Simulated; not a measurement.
# Li2F2, PBE: a self-consistent calculation at fixed positions

Program: an electronic-structure code (development build), plane waves with its own PAW datasets. The cell is strained, with displaced atoms. It was generated, and needn't be a real material.

## Input

Lengths are in Å, energies in eV and positions fractional. Keys for the starting density, mixing and convergence are left out.

```yaml
crystal:
  lattice:
    - [-2.119984, 4.173562, 1.945264]
    - [1.910639, -0.094229, 1.924378]
    - [1.839773, 1.958358, -0.023364]
  atoms:
    - { symbol: Li, position: [0.988773, 0.962382, 0.052635] }
    - { symbol: Li, position: [0.487894, 0.523483, 0.006167] }
    - { symbol: F, position: [0.242577, 0.769794, 0.50967] }
    - { symbol: F, position: [0.755147, 0.260692, 0.497644] }
kpoints:
  mp_grid: { grid: [4, 7, 8], shift: [0.5, 0.0, 0.5] }
magnetization:
  spin_polarized: false
scf:
  occupations: { method: fermi_dirac }
  lower_state_search: "off"
hamiltonian:
  pseudopotentials: { kind: paw }
  xc: pbe
basis:
  ecutwfc: 420
```

## Result

- Free energy: -2032.1579 eV per cell, -508.0395 eV per atom (its zero depends on the PAW datasets)
- Energy extrapolated to zero smearing: -2032.1579 eV per cell
- Valence electrons: 20
- k-points at the start of the run: 112
- Spin: not polarised

Electrons near each atom are the smooth valence density's integral over a sphere (radii in Å: Li 1.40, F 0.96). The spheres may overlap, only waves up to 11 Å⁻¹ are summed, and the values aren't ionic charges.

| Atom | Electrons |
|---|---|
| Li 1 | 4.25 |
| Li 2 | 3.87 |
| F 3 | 6.78 |
| F 4 | 6.78 |

Long-wave Fourier components of the smooth valence density, as its integral over the cell times exp(-iG·r), in electrons:

| h k l | d, Å | Re | Im |
|---|---|---|---|
| 1 0 0 | 4.696 | 0.52 | -0.01 |
| 1 0 1 | 2.385 | -0.07 | -0.50 |
| 0 1 0 | 2.360 | 0.25 | 0.61 |
| 2 0 0 | 2.348 | -6.11 | 0.36 |
| 1 -1 0 | 2.329 | -6.05 | -0.87 |
| 0 1 1 | 2.268 | -0.58 | 0.22 |
| 0 0 1 | 2.225 | -5.83 | -0.39 |
| 1 1 1 | 2.189 | -5.58 | 0.77 |
| 2 0 1 | 2.040 | 11.2 | -0.19 |
| 1 1 0 | 1.941 | 10.6 | -0.35 |
| 1 -1 -1 | 1.922 | 10.4 | 1.58 |
| 2 -1 0 | 1.891 | -0.74 | -0.67 |
| 2 1 1 | 1.785 | -0.09 | 0.12 |
| 1 0 -1 | 1.771 | -0.63 | 0.37 |

This state isn't known to be the ground state.
